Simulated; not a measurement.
# Cr2H2Gd, PBE: a self-consistent calculation at fixed positions

Program: an electronic-structure code (development build), plane waves with its own PAW datasets. The cell is a known structure type with other elements put in, at an estimated volume. It was generated, and needn't be a real material.

## Input

Lengths are in Å, energies in eV and positions fractional. Keys for the starting density, mixing and convergence are left out.

```yaml
crystal:
  lattice:
    - [3.92621791, 0.0, 0.0]
    - [-1.96310895, 3.40020551, 0.0]
    - [0.0, 0.0, 4.00839394]
  atoms:
    - { symbol: Cr, position: [0.3333, 0.6667, 0.5] }
    - { symbol: Cr, position: [0.6666, 0.3333, 0.5] }
    - { symbol: H, position: [0.6667, 0.3333, 0.0] }
    - { symbol: H, position: [0.3334, 0.6667, 0.0] }
    - { symbol: Gd, position: [0.0, 0.0, 0.0] }
kpoints:
  mp_grid: { grid: [5, 5, 5], shift: [0.0, 0.0, 0.0] }
magnetization:
  spin_polarized: true
scf:
  occupations: { method: fermi_dirac }
hamiltonian:
  pseudopotentials: { kind: paw }
  xc: pbe
basis:
  ecutwfc: 420
```

## Result

- Free energy: -16118.7069 eV per cell, -3223.7414 eV per atom (its zero depends on the PAW datasets)
- Energy extrapolated to zero smearing: -16118.6423 eV per cell
- Valence electrons: 48
- k-points at the start of the run: 63 (the crystal's symmetry wasn't imposed)
- Spin: collinear
- Total spin moment of the cell: about 7.3 μB

Electrons near each atom are the smooth valence density's integral over a sphere (radii in Å: Cr 1.40, H 0.66, Gd 1.40). The spheres may overlap, only waves up to 11 Å⁻¹ are summed, and the values aren't ionic charges. The spin moments are the program's own, from other spheres that don't overlap.

| Atom | Electrons | Spin moment, μB |
|---|---|---|
| Cr 1 | 13.90 | -1.22 |
| Cr 2 | 13.90 | 1.38 |
| H 3 | 0.68 | -0.02 |
| H 4 | 0.68 | 0.01 |
| Gd 5 | 16.00 | 6.76 |

Long-wave Fourier components of the smooth valence density, as its integral over the cell times exp(-iG·r), in electrons:

| h k l | d, Å | Re | Im |
|---|---|---|---|
| 0 0 1 | 4.008 | -7.66 | 0.00 |
| 0 1 0 | 3.400 | 0.68 | 0.00 |
| 1 0 0 | 3.400 | 0.67 | -0.01 |
| 1 -1 0 | 3.400 | 0.67 | 0.00 |
| 0 1 1 | 2.593 | 16.9 | 0.00 |
| 0 1 -1 | 2.593 | 16.9 | 0.00 |
| 1 0 1 | 2.593 | 16.9 | 0.00 |
| 1 0 -1 | 2.593 | 16.9 | 0.00 |
| 1 -1 1 | 2.593 | 16.9 | 0.00 |
| 1 -1 -1 | 2.593 | 16.9 | 0.00 |
| 0 0 2 | 2.004 | 20.8 | 0.00 |
| 1 1 0 | 1.963 | 20.0 | 0.00 |
| 1 -2 0 | 1.963 | 20.0 | 0.00 |
| 2 -1 0 | 1.963 | 20.0 | 0.01 |

This state isn't known to be the ground state.
